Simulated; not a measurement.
# C2Mo6As2, a composed functional: a self-consistent calculation at fixed positions

Program: an electronic-structure code (development build), plane waves with its own PAW datasets. The cell is a known structure type with other elements put in, then strained and with its atoms displaced. It was generated, and needn't be a real material.

## Input

Lengths are in Å, energies in eV and positions fractional. Keys for the starting density, mixing and convergence are left out.

```yaml
crystal:
  lattice:
    - [3.157795, 0.000455, 7.2e-05]
    - [1.57816, -5.11886, 3.5e-05]
    - [-0.000176, -2.0e-06, -7.773051]
  atoms:
    - { symbol: C, position: [0.465013, 0.003141, 0.023459] }
    - { symbol: C, position: [0.601257, 0.018131, 0.48984] }
    - { symbol: Mo, position: [0.070369, 0.75664, 0.970391] }
    - { symbol: Mo, position: [0.793573, 0.311639, 0.434894] }
    - { symbol: Mo, position: [0.878736, 0.246999, 0.046044] }
    - { symbol: Mo, position: [0.15153, 0.746531, 0.537434] }
    - { symbol: As, position: [0.783354, 0.460819, 0.744369] }
    - { symbol: As, position: [0.218563, 0.475242, 0.236446] }
    - { symbol: Mo, position: [0.4208, 0.111711, 0.742386] }
    - { symbol: Mo, position: [0.57931, 0.885217, 0.256356] }
kpoints:
  mp_grid: { grid: [6, 4, 3], shift: [0.0, 0.0, 0.0] }
magnetization:
  spin_polarized: false
scf:
  occupations: { method: fermi_dirac, width: 0.1216 }
  lower_state_search: "off"
hamiltonian:
  pseudopotentials: { kind: paw }
  xc: { exchange: r2scan, correlation: pbe }
basis:
  ecutwfc: 500
```

## Result

- Free energy: -40030.9464 eV per cell, -4003.0946 eV per atom (its zero depends on the PAW datasets)
- Energy extrapolated to zero smearing: -40030.7921 eV per cell
- Valence electrons: 122
- k-points at the start of the run: 38
- Spin: not polarised

Electrons near each atom are the smooth valence density's integral over a sphere (radii in Å: C 1.06, Mo 1.40, As 1.40). The spheres may overlap, only waves up to 11 Å⁻¹ are summed, and the values aren't ionic charges.

| Atom | Electrons |
|---|---|
| C 1 | 4.56 |
| C 2 | 4.49 |
| Mo 3 | 13.15 |
| Mo 4 | 13.39 |
| Mo 5 | 13.43 |
| Mo 6 | 13.09 |
| As 7 | 14.89 |
| As 8 | 15.20 |
| Mo 9 | 13.13 |
| Mo 10 | 13.43 |

Long-wave Fourier components of the smooth valence density, as its integral over the cell times exp(-iG·r), in electrons:

| h k l | d, Å | Re | Im |
|---|---|---|---|
| 0 0 1 | 7.773 | 0.20 | -4.11 |
| 0 1 0 | 5.119 | -5.21 | -4.58 |
| 0 1 1 | 4.275 | 6.60 | 0.45 |
| 0 1 -1 | 4.275 | -0.35 | -1.92 |
| 0 0 2 | 3.886 | -4.30 | -2.51 |
| 0 1 2 | 3.095 | 11.3 | 6.26 |
| 0 1 -2 | 3.095 | 10.5 | 6.67 |
| 1 0 0 | 3.018 | 5.55 | 4.18 |
| 1 1 0 | 3.017 | -0.91 | 1.68 |
| 1 0 -1 | 2.813 | 11.7 | -2.31 |
| 1 0 1 | 2.813 | 0.15 | -1.41 |
| 1 1 -1 | 2.813 | -13.2 | -1.99 |
| 1 1 1 | 2.813 | 7.29 | 2.63 |
| 0 0 3 | 2.591 | 2.88 | -5.12 |

This state isn't known to be the ground state.
